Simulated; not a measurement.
# Nd8Se8, PBE +U: a self-consistent calculation at fixed positions

Program: an electronic-structure code (development build), plane waves with its own PAW datasets. The cell is a known structure type with other elements put in, then strained and with its atoms displaced. It was generated, and needn't be a real material.

## Input

Lengths are in Å, energies in eV and positions fractional. Keys for the starting density, mixing and convergence are left out.

```yaml
crystal:
  lattice:
    - [-0.109171, 6.008045, 5.86789]
    - [5.851948, -0.081146, 5.839865]
    - [5.882844, 6.010917, -0.112042]
  atoms:
    - { symbol: Nd, position: [0.247569, 0.25093, 0.245079], spin: 3.0 }
    - { symbol: Nd, position: [0.240991, 0.2461, 0.756453], spin: 3.0 }
    - { symbol: Nd, position: [0.248881, 0.758128, 0.25784], spin: 3.0 }
    - { symbol: Nd, position: [0.255163, 0.749988, 0.74949], spin: 3.0 }
    - { symbol: Nd, position: [0.743642, 0.245381, 0.256198], spin: 3.0 }
    - { symbol: Nd, position: [0.753528, 0.257045, 0.752163], spin: -3.0 }
    - { symbol: Nd, position: [0.743868, 0.748442, 0.247281], spin: -3.0 }
    - { symbol: Nd, position: [0.754533, 0.751935, 0.742499], spin: 3.0 }
    - { symbol: Se, position: [0.002834, 0.002135, 0.998241] }
    - { symbol: Se, position: [0.008499, 0.002795, 0.496609] }
    - { symbol: Se, position: [0.997908, 0.493744, 0.996887] }
    - { symbol: Se, position: [0.006611, 0.494361, 0.494727] }
    - { symbol: Se, position: [0.499823, 0.002786, 0.99334] }
    - { symbol: Se, position: [0.504747, 0.994777, 0.491952] }
    - { symbol: Se, position: [0.506412, 0.503523, 0.992662] }
    - { symbol: Se, position: [0.487762, 0.500532, 0.506193] }
kpoints:
  mp_grid: { grid: [3, 3, 3], shift: [0.0, 0.0, 0.0] }
magnetization:
  spin_polarized: true
scf:
  occupations: { method: fermi_dirac }
hamiltonian:
  pseudopotentials: { kind: paw }
  xc: pbe
  hubbard:
    sites: [{ species: Nd, l: f, u_eff: 6.41 }]
    projectors: all-electron-ortho-atomic
basis:
  ecutwfc: 420
```

## Result

- Free energy: -102422.8693 eV per cell, -6401.4293 eV per atom (its zero depends on the PAW datasets)
- Energy extrapolated to zero smearing: -102422.7480 eV per cell
- Valence electrons: 240
- k-points at the start of the run: 14
- Spin: collinear

Electrons near each atom are the smooth valence density's integral over a sphere (radii in Å: Nd 1.40, Se 1.40). The spheres may overlap, only waves up to 11 Å⁻¹ are summed, and the values aren't ionic charges. The spin moments are the program's own, from other spheres that don't overlap.

| Atom | Electrons | Spin moment, μB |
|---|---|---|
| Nd 1 | 11.48 | 3.03 |
| Nd 2 | 11.49 | 3.04 |
| Nd 3 | 11.48 | 3.05 |
| Nd 4 | 11.47 | 3.04 |
| Nd 5 | 11.47 | 3.03 |
| Nd 6 | 11.48 | -3.06 |
| Nd 7 | 11.47 | -3.07 |
| Nd 8 | 11.47 | 3.04 |
| Se 9 | 15.21 | -0.01 |
| Se 10 | 15.22 | -0.02 |
| Se 11 | 15.20 | -0.02 |
| Se 12 | 15.21 | -0.01 |
| Se 13 | 15.21 | -0.01 |
| Se 14 | 15.22 | -0.02 |
| Se 15 | 15.20 | -0.02 |
| Se 16 | 15.20 | -0.01 |

Long-wave Fourier components of the smooth valence density, as the integral over the cell of the density times exp(-iG·r), in electrons:

| h k l | d, Å | Re | Im |
|---|---|---|---|
| 0 0 1 | 6.938 | -0.42 | 0.79 |
| 1 0 0 | 6.934 | 0.24 | -1.59 |
| 0 1 0 | 6.887 | 0.68 | -0.96 |
| 1 1 1 | 6.765 | -0.11 | -0.58 |
| 1 0 1 | 6.049 | 0.00 | 1.74 |
| 0 1 1 | 5.920 | -0.03 | -4.00 |
| 1 1 0 | 5.908 | -0.10 | -3.71 |
| 1 -1 0 | 4.260 | 0.03 | 2.28 |
| 0 1 -1 | 4.257 | -0.02 | 0.25 |
| 1 0 -1 | 4.233 | 0.04 | 1.74 |
| 1 1 2 | 4.203 | 0.24 | 0.00 |
| 2 1 1 | 4.197 | 0.16 | 2.05 |
| 1 2 1 | 4.133 | -0.18 | -0.71 |
| 1 -1 1 | 3.652 | 0.62 | -1.23 |

This state isn't known to be the ground state. An open f shell has many self-consistent states, and a run often ends in a higher one.
